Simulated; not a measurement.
# Te2NiH2O10, a composed functional: a self-consistent calculation at fixed positions

Program: an electronic-structure code (development build), plane waves with its own PAW datasets. The cell is a slab in vacuum. It was generated, and needn't be a real material.

## Input

Lengths are in Å, energies in eV and positions fractional. Keys for the starting density, mixing and convergence are left out.

```yaml
crystal:
  lattice:
    - [6.266031, 0.0, 0.0]
    - [1.50106, -4.475051, 0.0]
    - [0.0, 0.0, 22.41462967]
  atoms:
    - { symbol: Te, position: [0.901513, 0.349054, 0.39931392] }
    - { symbol: Te, position: [0.082647, 0.053446, 0.54916618] }
    - { symbol: Ni, position: [0.487267, 0.446751, 0.60391252] }
    - { symbol: H, position: [0.374928, 0.508929, 0.44316063] }
    - { symbol: H, position: [0.616485, 0.897716, 0.50606182] }
    - { symbol: O, position: [0.667921, 0.554737, 0.45287898] }
    - { symbol: O, position: [0.326284, 0.842336, 0.49234743] }
    - { symbol: O, position: [0.828131, 0.181279, 0.62078339] }
    - { symbol: O, position: [0.182604, 0.722682, 0.60011238] }
    - { symbol: O, position: [0.125138, 0.442209, 0.45503092] }
    - { symbol: O, position: [0.875916, 0.951496, 0.50260413] }
    - { symbol: O, position: [0.346056, 0.680588, 0.37921662] }
    - { symbol: O, position: [0.645643, 0.747477, 0.57251422] }
    - { symbol: O, position: [0.509776, 0.120787, 0.42053874] }
    - { symbol: O, position: [0.464089, 0.257731, 0.53257812] }
kpoints:
  mp_grid: { grid: [3, 4, 1], shift: [0.0, 0.0, 0.0] }
magnetization:
  spin_polarized: false
scf:
  occupations: { method: fermi_dirac, width: 0.0866 }
  lower_state_search: "off"
hamiltonian:
  pseudopotentials: { kind: paw }
  xc: { exchange: rpw86, correlation: none }
efield:
  axis: 3
  dipole_correction: true
basis:
  ecutwfc: 420
```

## Result

- Free energy: -25397.6079 eV per cell, -1693.1739 eV per atom (its zero depends on the PAW datasets)
- Energy extrapolated to zero smearing: -25397.3583 eV per cell
- Valence electrons: 112
- k-points at the start of the run: 7
- Spin: not polarised

Electrons near each atom are the smooth valence density's integral over a sphere (radii in Å: Te 1.40, Ni 1.38, H 0.66, O 0.95). The spheres may overlap, only waves up to 11 Å⁻¹ are summed, and the values aren't ionic charges.

| Atom | Electrons |
|---|---|
| Te 1 | 14.02 |
| Te 2 | 14.58 |
| Ni 3 | 17.48 |
| H 4 | 0.39 |
| H 5 | 0.37 |
| O 6 | 5.50 |
| O 7 | 5.45 |
| O 8 | 5.36 |
| O 9 | 5.65 |
| O 10 | 5.43 |
| O 11 | 5.61 |
| O 12 | 5.18 |
| O 13 | 5.26 |
| O 14 | 5.15 |
| O 15 | 5.34 |

Long-wave Fourier components of the smooth valence density, as its integral over the cell times exp(-iG·r), in electrons:

| h k l | d, Å | Re | Im |
|---|---|---|---|
| 0 0 1 | 22.415 | -97.2 | 6.94 |
| 0 0 2 | 11.207 | 59.3 | -11.5 |
| 0 0 3 | 7.471 | -14.6 | 12.2 |
| 1 0 0 | 5.941 | -5.02 | -1.58 |
| 1 0 1 | 5.742 | 5.40 | -4.93 |
| 1 0 -1 | 5.742 | 1.69 | 9.06 |
| 0 0 4 | 5.604 | -19.5 | -9.10 |
| 1 0 2 | 5.249 | -3.92 | 7.64 |
| 1 0 -2 | 5.249 | 4.43 | -14.1 |
| 1 0 3 | 4.650 | 1.80 | -5.36 |
| 1 0 -3 | 4.650 | -11.4 | 14.2 |
| 0 0 5 | 4.483 | 33.1 | 3.73 |
| 0 1 0 | 4.475 | -9.77 | -10.5 |
| 0 1 1 | 4.388 | 5.09 | 10.6 |

This state isn't known to be the ground state.
